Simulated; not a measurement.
# H8Be4Si4, r2SCAN: a self-consistent calculation at fixed positions

Program: an electronic-structure code (development build), plane waves with its own PAW datasets. The cell is a known structure type with other elements put in, at an estimated volume. It was generated, and needn't be a real material.

## Input

Lengths are in Å, energies in eV and positions fractional. Keys for the starting density, mixing and convergence are left out.

```yaml
crystal:
  lattice:
    - [4.769261, 0.0, 0.0]
    - [0.0, 5.507122, 0.0]
    - [0.0, 0.0, 4.478908]
  atoms:
    - { symbol: H, position: [0.083, 0.125, 0.376] }
    - { symbol: H, position: [0.917, 0.875, 0.876] }
    - { symbol: H, position: [0.417, 0.625, 0.876] }
    - { symbol: H, position: [0.583, 0.375, 0.376] }
    - { symbol: Be, position: [0.083, 0.625, 0.0] }
    - { symbol: Be, position: [0.917, 0.375, 0.5] }
    - { symbol: Be, position: [0.417, 0.125, 0.5] }
    - { symbol: Be, position: [0.583, 0.875, 0.0] }
    - { symbol: H, position: [0.083, 0.625, 0.376] }
    - { symbol: H, position: [0.917, 0.375, 0.876] }
    - { symbol: H, position: [0.417, 0.125, 0.876] }
    - { symbol: H, position: [0.583, 0.875, 0.376] }
    - { symbol: Si, position: [0.083, 0.125, 0.0] }
    - { symbol: Si, position: [0.917, 0.875, 0.5] }
    - { symbol: Si, position: [0.417, 0.625, 0.5] }
    - { symbol: Si, position: [0.583, 0.375, 0.0] }
kpoints:
  mp_grid: { grid: [4, 3, 4], shift: [0.0, 0.5, 0.0] }
magnetization:
  spin_polarized: false
scf:
  occupations: { method: gaussian, width: 0.1441 }
  lower_state_search: "off"
hamiltonian:
  pseudopotentials: { kind: paw }
  xc: r2scan
basis:
  ecutwfc: 500
```

## Result

- Free energy: -3042.1298 eV per cell, -190.1331 eV per atom (its zero depends on the PAW datasets)
- Energy extrapolated to zero smearing: -3042.1044 eV per cell
- Valence electrons: 32
- k-points at the start of the run: 18
- Spin: not polarised

Electrons near each atom are the smooth valence density's integral over a sphere (radii in Å: H 0.66, Be 1.31, Si 1.40). The spheres may overlap, only waves up to 11 Å⁻¹ are summed, and the values aren't ionic charges.

| Atom | Electrons |
|---|---|
| H 1 | 0.77 |
| H 2 | 0.77 |
| H 3 | 0.77 |
| H 4 | 0.77 |
| Be 5 | 1.96 |
| Be 6 | 1.96 |
| Be 7 | 1.96 |
| Be 8 | 1.96 |
| H 9 | 0.77 |
| H 10 | 0.77 |
| H 11 | 0.77 |
| H 12 | 0.77 |
| Si 13 | 3.78 |
| Si 14 | 3.78 |
| Si 15 | 3.78 |
| Si 16 | 3.78 |

Long-wave Fourier components of the smooth valence density, as its integral over the cell times exp(-iG·r), in electrons:

| h k l | d, Å | Re | Im |
|---|---|---|---|
| 1 1 0 | 3.605 | 2.04 | 0.00 |
| 1 -1 0 | 3.605 | 2.04 | 0.00 |
| 0 1 1 | 3.475 | 0.03 | -2.19 |
| 0 1 -1 | 3.475 | -0.03 | -2.19 |
| 1 1 1 | 2.808 | 0.03 | -0.62 |
| 1 1 -1 | 2.808 | -0.03 | -0.62 |
| 1 -1 1 | 2.808 | 0.03 | -0.62 |
| 1 -1 -1 | 2.808 | -0.03 | -0.62 |
| 1 2 0 | 2.385 | -3.13 | 0.00 |
| 1 -2 0 | 2.385 | 3.13 | 0.00 |
| 2 0 0 | 2.385 | 3.17 | 0.00 |
| 0 0 2 | 2.240 | 1.24 | 3.96 |
| 2 1 0 | 2.188 | -0.28 | 0.00 |
| 2 -1 0 | 2.188 | 0.28 | 0.00 |

This state isn't known to be the ground state.
